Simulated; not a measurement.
# P2Cs2Mn2, PBE: a self-consistent calculation at fixed positions

Program: an electronic-structure code (development build), plane waves with its own PAW datasets. The cell is strained, with displaced atoms. It was generated, and needn't be a real material.

## Input

Lengths are in Å, energies in eV and positions fractional. Keys for the starting density, mixing and convergence are left out.

```yaml
crystal:
  lattice:
    - [4.301991, 0.00251, 0.009511]
    - [0.00251, 4.290401, 0.033155]
    - [0.019415, 0.06768, 8.757135]
  atoms:
    - { symbol: P, position: [0.005678, 0.510344, 0.147302] }
    - { symbol: P, position: [0.498209, 0.014442, 0.837402] }
    - { symbol: Cs, position: [0.980268, 0.50465, 0.658996] }
    - { symbol: Cs, position: [0.49313, 0.003602, 0.336198] }
    - { symbol: Mn, position: [0.984522, 0.003908, 0.004614] }
    - { symbol: Mn, position: [0.483777, 0.500544, 0.001104] }
kpoints:
  mp_grid: { grid: [4, 4, 2], shift: [0.0, 0.0, 0.5] }
magnetization:
  spin_polarized: false
scf:
  occupations: { method: fermi_dirac }
  lower_state_search: "off"
hamiltonian:
  pseudopotentials: { kind: paw }
  xc: pbe
basis:
  ecutwfc: 420
```

## Result

- Free energy: -20650.3510 eV per cell, -3441.7252 eV per atom (its zero depends on the PAW datasets)
- Energy extrapolated to zero smearing: -20650.1861 eV per cell
- Valence electrons: 58
- k-points at the start of the run: 16
- Spin: not polarised

Electrons near each atom are the smooth valence density's integral over a sphere (radii in Å: P 1.39, Cs 1.40, Mn 1.40). The spheres may overlap, only waves up to 11 Å⁻¹ are summed, and the values aren't ionic charges.

| Atom | Electrons |
|---|---|
| P 1 | 4.53 |
| P 2 | 4.40 |
| Cs 3 | 6.71 |
| Cs 4 | 6.71 |
| Mn 5 | 14.27 |
| Mn 6 | 14.27 |

Long-wave Fourier components of the smooth valence density, as the integral over the cell of the density times exp(-iG·r), in electrons:

| h k l | d, Å | Re | Im |
|---|---|---|---|
| 0 0 1 | 8.756 | 25.6 | -0.38 |
| 0 0 2 | 4.378 | 17.7 | -1.27 |
| 1 0 0 | 4.302 | -0.03 | 0.20 |
| 0 1 0 | 4.290 | -0.01 | -0.31 |
| 0 1 1 | 3.876 | 0.03 | -3.55 |
| 1 0 1 | 3.868 | -0.53 | 2.34 |
| 1 0 -1 | 3.854 | 0.78 | -3.00 |
| 0 1 -1 | 3.829 | -0.28 | 2.92 |
| 0 1 2 | 3.088 | -0.12 | 8.45 |
| 1 0 2 | 3.075 | 0.96 | -9.59 |
| 1 0 -2 | 3.062 | 0.03 | 9.27 |
| 0 1 -2 | 3.041 | -0.89 | -8.53 |
| 1 1 0 | 3.039 | 11.0 | 1.81 |
| 1 -1 0 | 3.036 | 11.0 | 1.47 |

This state isn't known to be the ground state. Spin polarisation was switched off, and a magnetic state may lie much lower.
